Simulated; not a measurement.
# Cl9Mn3K3, PBE: a self-consistent calculation at fixed positions

Program: an electronic-structure code (development build), plane waves with its own PAW datasets. The cell is disordered. It was generated, and needn't be a real material.

## Input

Lengths are in Å, energies in eV and positions fractional. Keys for the starting density, mixing and convergence are left out.

```yaml
crystal:
  lattice:
    - [7.659986, -1.872693, -1.766552]
    - [-0.023486, 8.43935, 0.611111]
    - [0.190642, 1.621805, 6.49026]
  atoms:
    - { symbol: Cl, position: [0.980399, 0.980779, 0.551103] }
    - { symbol: Cl, position: [0.897767, 0.534251, 0.398256] }
    - { symbol: Cl, position: [0.545194, 0.413361, 0.331463] }
    - { symbol: Cl, position: [0.756265, 0.792733, 0.791841] }
    - { symbol: Cl, position: [0.256013, 0.462469, 0.385125] }
    - { symbol: Cl, position: [0.692712, 0.075579, 0.525989] }
    - { symbol: Mn, position: [0.32844, 0.787707, 0.502667] }
    - { symbol: Mn, position: [0.715847, 0.285127, 0.107739] }
    - { symbol: K, position: [0.657289, 0.82707, 0.220328] }
    - { symbol: Cl, position: [0.421402, 0.443869, 0.929095] }
    - { symbol: Cl, position: [0.141436, 0.899212, 0.084374] }
    - { symbol: Cl, position: [0.643881, 0.513567, 0.677511] }
    - { symbol: K, position: [0.062148, 0.574825, 0.885979] }
    - { symbol: Mn, position: [0.926334, 0.144413, 0.893712] }
    - { symbol: K, position: [0.385904, 0.125964, 0.730225] }
kpoints:
  mp_grid: { grid: [3, 3, 3], shift: [0.0, 0.5, 0.0] }
magnetization:
  spin_polarized: false
scf:
  occupations: { method: fermi_dirac }
  lower_state_search: "off"
hamiltonian:
  pseudopotentials: { kind: paw }
  xc: pbe
basis:
  ecutwfc: 420
```

## Result

- Free energy: -26018.7916 eV per cell, -1734.5861 eV per atom (its zero depends on the PAW datasets)
- Energy extrapolated to zero smearing: -26018.0894 eV per cell
- Valence electrons: 135
- k-points at the start of the run: 14
- Spin: not polarised

Electrons near each atom are the smooth valence density's integral over a sphere (radii in Å: Cl 1.28, Mn 1.40, K 1.40). The spheres may overlap, only waves up to 11 Å⁻¹ are summed, and the values aren't ionic charges.

| Atom | Electrons |
|---|---|
| Cl 1 | 6.15 |
| Cl 2 | 6.09 |
| Cl 3 | 6.08 |
| Cl 4 | 6.15 |
| Cl 5 | 6.09 |
| Cl 6 | 6.15 |
| Mn 7 | 13.62 |
| Mn 8 | 13.69 |
| K 9 | 7.82 |
| Cl 10 | 6.13 |
| Cl 11 | 6.11 |
| Cl 12 | 6.11 |
| K 13 | 7.82 |
| Mn 14 | 13.66 |
| K 15 | 7.82 |

Long-wave Fourier components of the smooth valence density, as the integral over the cell of the density times exp(-iG·r), in electrons:

| h k l | d, Å | Re | Im |
|---|---|---|---|
| 0 1 0 | 7.895 | -0.38 | -3.40 |
| 1 0 0 | 7.701 | -2.26 | 15.3 |
| 0 0 1 | 6.258 | -0.71 | 5.81 |
| 1 -1 0 | 6.122 | -7.27 | 2.00 |
| 0 1 1 | 5.703 | 0.54 | -10.7 |
| 1 -1 -1 | 5.422 | 6.17 | -10.8 |
| 1 0 -1 | 5.343 | 9.05 | 5.49 |
| 1 1 0 | 5.056 | 27.4 | 2.39 |
| 1 0 1 | 4.483 | 17.9 | 21.5 |
| 0 1 -1 | 4.368 | -2.60 | -28.9 |
| 1 1 1 | 4.042 | 7.95 | -2.34 |
| 0 2 0 | 3.947 | -0.38 | 3.58 |
| 1 -2 -1 | 3.920 | 6.62 | -9.62 |
| 2 0 0 | 3.850 | -10.0 | 5.99 |

This state isn't known to be the ground state. Spin polarisation was switched off, and a magnetic state may lie much lower.
